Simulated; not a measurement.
# Au3In3La3, r2SCAN: a self-consistent calculation at fixed positions

Program: an electronic-structure code (development build), plane waves with its own PAW datasets. The cell is strained, with displaced atoms. It was generated, and needn't be a real material.

## Input

Lengths are in Å, energies in eV and positions fractional. Keys for the starting density, mixing and convergence are left out.

```yaml
crystal:
  lattice:
    - [7.844646, -0.006798, -0.017504]
    - [-3.92821, 6.852283, 0.011149]
    - [-0.009775, 0.001546, 4.435098]
  atoms:
    - { symbol: Au, position: [0.980688, 0.985802, 0.531715] }
    - { symbol: In, position: [0.254642, 0.002018, 0.999191] }
    - { symbol: In, position: [0.73192, 0.72858, 0.002373] }
    - { symbol: In, position: [0.019667, 0.242361, 0.940461] }
    - { symbol: Au, position: [0.341606, 0.656956, 0.971805] }
    - { symbol: Au, position: [0.684033, 0.362483, 0.048143] }
    - { symbol: La, position: [0.556038, 0.960272, 0.465164] }
    - { symbol: La, position: [0.386733, 0.431381, 0.464481] }
    - { symbol: La, position: [0.015027, 0.607004, 0.559479] }
kpoints:
  mp_grid: { grid: [3, 3, 4], shift: [0.5, 0.0, 0.0] }
magnetization:
  spin_polarized: false
scf:
  occupations: { method: fermi_dirac }
  lower_state_search: "off"
hamiltonian:
  pseudopotentials: { kind: paw }
  xc: r2scan
basis:
  ecutwfc: 500
```

## Result

- Free energy: -75126.3252 eV per cell, -8347.3695 eV per atom (its zero depends on the PAW datasets)
- Energy extrapolated to zero smearing: -75126.2223 eV per cell
- Valence electrons: 129
- k-points at the start of the run: 19
- Spin: not polarised

Electrons near each atom are the smooth valence density's integral over a sphere (radii in Å: Au 1.40, In 1.40, La 1.40). The spheres may overlap, only waves up to 11 Å⁻¹ are summed, and the values aren't ionic charges.

| Atom | Electrons |
|---|---|
| Au 1 | 17.91 |
| In 2 | 11.46 |
| In 3 | 11.54 |
| In 4 | 11.51 |
| Au 5 | 18.05 |
| Au 6 | 17.85 |
| La 7 | 8.17 |
| La 8 | 8.22 |
| La 9 | 8.18 |

Long-wave Fourier components of the smooth valence density, as its integral over the cell times exp(-iG·r), in electrons:

| h k l | d, Å | Re | Im |
|---|---|---|---|
| 0 1 0 | 6.849 | 0.66 | 6.52 |
| 1 -1 0 | 6.812 | 10.0 | 3.01 |
| 1 0 0 | 6.802 | 4.45 | -1.62 |
| 0 0 1 | 4.435 | 24.6 | 4.14 |
| 1 -2 0 | 3.949 | 23.8 | -5.35 |
| 1 1 0 | 3.943 | 24.3 | -11.9 |
| 2 -1 0 | 3.922 | 30.0 | 5.58 |
| 1 -1 -1 | 3.724 | -3.90 | -4.64 |
| 0 1 1 | 3.724 | -21.3 | 0.89 |
| 0 1 -1 | 3.721 | -14.3 | -4.43 |
| 1 0 -1 | 3.721 | -21.1 | -10.2 |
| 1 -1 1 | 3.710 | -18.1 | -0.42 |
| 1 0 1 | 3.709 | -9.34 | 10.4 |
| 0 2 0 | 3.424 | 6.03 | 1.18 |

This state isn't known to be the ground state.
